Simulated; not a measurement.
# Si4S2, r2SCAN: a self-consistent calculation at fixed positions

Program: an electronic-structure code (development build), plane waves with its own PAW datasets. The cell is a known structure type with other elements put in, then strained and with its atoms displaced. It was generated, and needn't be a real material.

## Input

Lengths are in Å, energies in eV and positions fractional. Keys for the starting density, mixing and convergence are left out.

```yaml
crystal:
  lattice:
    - [0.027194, 3.864332, -0.047575]
    - [3.749908, 0.027194, -0.038207]
    - [1.951563, 2.024225, -6.468301]
  atoms:
    - { symbol: Si, position: [0.488743, 0.459113, 0.161404] }
    - { symbol: Si, position: [0.22339, 0.654478, 0.635385] }
    - { symbol: Si, position: [0.357737, 0.827434, 0.311329] }
    - { symbol: Si, position: [0.580614, 0.611518, 0.822551] }
    - { symbol: S, position: [0.015918, 0.025112, 0.005384] }
    - { symbol: S, position: [0.77372, 0.250519, 0.469837] }
kpoints:
  mp_grid: { grid: [5, 5, 3], shift: [0.0, 0.0, 0.5] }
magnetization:
  spin_polarized: false
scf:
  occupations: { method: fermi_dirac }
  lower_state_search: "off"
hamiltonian:
  pseudopotentials: { kind: paw }
  xc: r2scan
basis:
  ecutwfc: 500
```

## Result

- Free energy: -4362.9126 eV per cell, -727.1521 eV per atom (its zero depends on the PAW datasets)
- Energy extrapolated to zero smearing: -4362.8904 eV per cell
- Valence electrons: 28
- k-points at the start of the run: 38
- Spin: not polarised

Electrons near each atom are the smooth valence density's integral over a sphere (radii in Å: Si 1.40, S 1.32). The spheres may overlap, only waves up to 11 Å⁻¹ are summed, and the values aren't ionic charges.

| Atom | Electrons |
|---|---|
| Si 1 | 4.00 |
| Si 2 | 3.73 |
| Si 3 | 4.10 |
| Si 4 | 3.61 |
| S 5 | 5.27 |
| S 6 | 5.28 |

Long-wave Fourier components of the smooth valence density, as its integral over the cell times exp(-iG·r), in electrons:

| h k l | d, Å | Re | Im |
|---|---|---|---|
| 0 0 1 | 6.423 | -0.11 | -1.52 |
| 1 0 1 | 3.725 | 1.37 | -0.62 |
| 1 0 0 | 3.675 | -0.05 | 0.72 |
| 0 1 1 | 3.618 | 0.62 | 0.25 |
| 0 1 0 | 3.580 | 0.31 | -0.42 |
| 0 0 2 | 3.212 | 3.18 | 0.37 |
| 1 0 2 | 2.904 | 2.49 | 2.16 |
| 0 1 2 | 2.849 | 3.37 | -2.69 |
| 1 0 -1 | 2.834 | 1.45 | -2.29 |
| 0 1 -1 | 2.793 | 2.77 | 2.01 |
| 1 1 1 | 2.709 | -0.28 | -1.19 |
| 1 -1 0 | 2.672 | 0.07 | 0.93 |
| 1 1 2 | 2.525 | 4.34 | -0.18 |
| 1 -1 1 | 2.469 | 4.43 | 0.07 |

This state isn't known to be the ground state.
